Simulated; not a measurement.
# Ir4Y2, r2SCAN: a self-consistent calculation at fixed positions

Program: an electronic-structure code (development build), plane waves with its own PAW datasets. The cell is a known structure type with other elements put in, then strained and with its atoms displaced. It was generated, and needn't be a real material.

## Input

Lengths are in Å, energies in eV and positions fractional. Keys for the starting density, mixing and convergence are left out.

```yaml
crystal:
  lattice:
    - [0.001868, 3.715519, 3.715526]
    - [3.720685, -0.002887, 3.720281]
    - [3.711704, 3.711292, 0.006094]
  atoms:
    - { symbol: Ir, position: [0.71829, 0.616302, 0.552411] }
    - { symbol: Ir, position: [0.078947, 0.626154, 0.672324] }
    - { symbol: Ir, position: [0.621434, 0.616425, 0.106259] }
    - { symbol: Ir, position: [0.642559, 0.100666, 0.63197] }
    - { symbol: "Y", position: [0.011961, 0.919912, 0.999796] }
    - { symbol: "Y", position: [0.243851, 0.246842, 0.194054] }
kpoints:
  mp_grid: { grid: [4, 4, 4], shift: [0.5, 0.5, 0.0] }
magnetization:
  spin_polarized: false
scf:
  occupations: { method: fermi_dirac, width: 0.0435 }
  lower_state_search: "off"
hamiltonian:
  pseudopotentials: { kind: paw }
  xc: r2scan
basis:
  ecutwfc: 500
```

## Result

- Free energy: -55516.3165 eV per cell, -9252.7194 eV per atom (its zero depends on the PAW datasets)
- Energy extrapolated to zero smearing: -55516.3105 eV per cell
- Valence electrons: 90
- k-points at the start of the run: 32
- Spin: not polarised

Electrons near each atom are the smooth valence density's integral over a sphere (radii in Å: Ir 1.40, Y 1.40). The spheres may overlap, only waves up to 11 Å⁻¹ are summed, and the values aren't ionic charges.

| Atom | Electrons |
|---|---|
| Ir 1 | 16.48 |
| Ir 2 | 16.70 |
| Ir 3 | 16.44 |
| Ir 4 | 16.38 |
| Y 5 | 9.26 |
| Y 6 | 9.13 |

Long-wave Fourier components of the smooth valence density, as its integral over the cell times exp(-iG·r), in electrons:

| h k l | d, Å | Re | Im |
|---|---|---|---|
| 0 1 0 | 4.296 | -11.4 | 15.1 |
| 1 1 1 | 4.292 | -12.2 | -10.7 |
| 1 0 0 | 4.289 | -1.03 | 17.7 |
| 0 0 1 | 4.282 | -7.02 | 10.3 |
| 0 1 1 | 3.715 | -1.41 | 2.69 |
| 1 1 0 | 3.715 | -9.57 | 3.58 |
| 1 0 1 | 3.715 | -4.44 | -2.88 |
| 1 2 1 | 2.631 | 6.34 | 6.25 |
| 1 -1 0 | 2.630 | 6.99 | -8.10 |
| 2 1 1 | 2.627 | 9.89 | 7.41 |
| 0 1 -1 | 2.626 | 7.03 | -1.36 |
| 1 1 2 | 2.624 | 7.64 | -4.10 |
| 1 0 -1 | 2.623 | 5.70 | -13.7 |
| 0 2 1 | 2.243 | 8.08 | 16.3 |

This state isn't known to be the ground state.
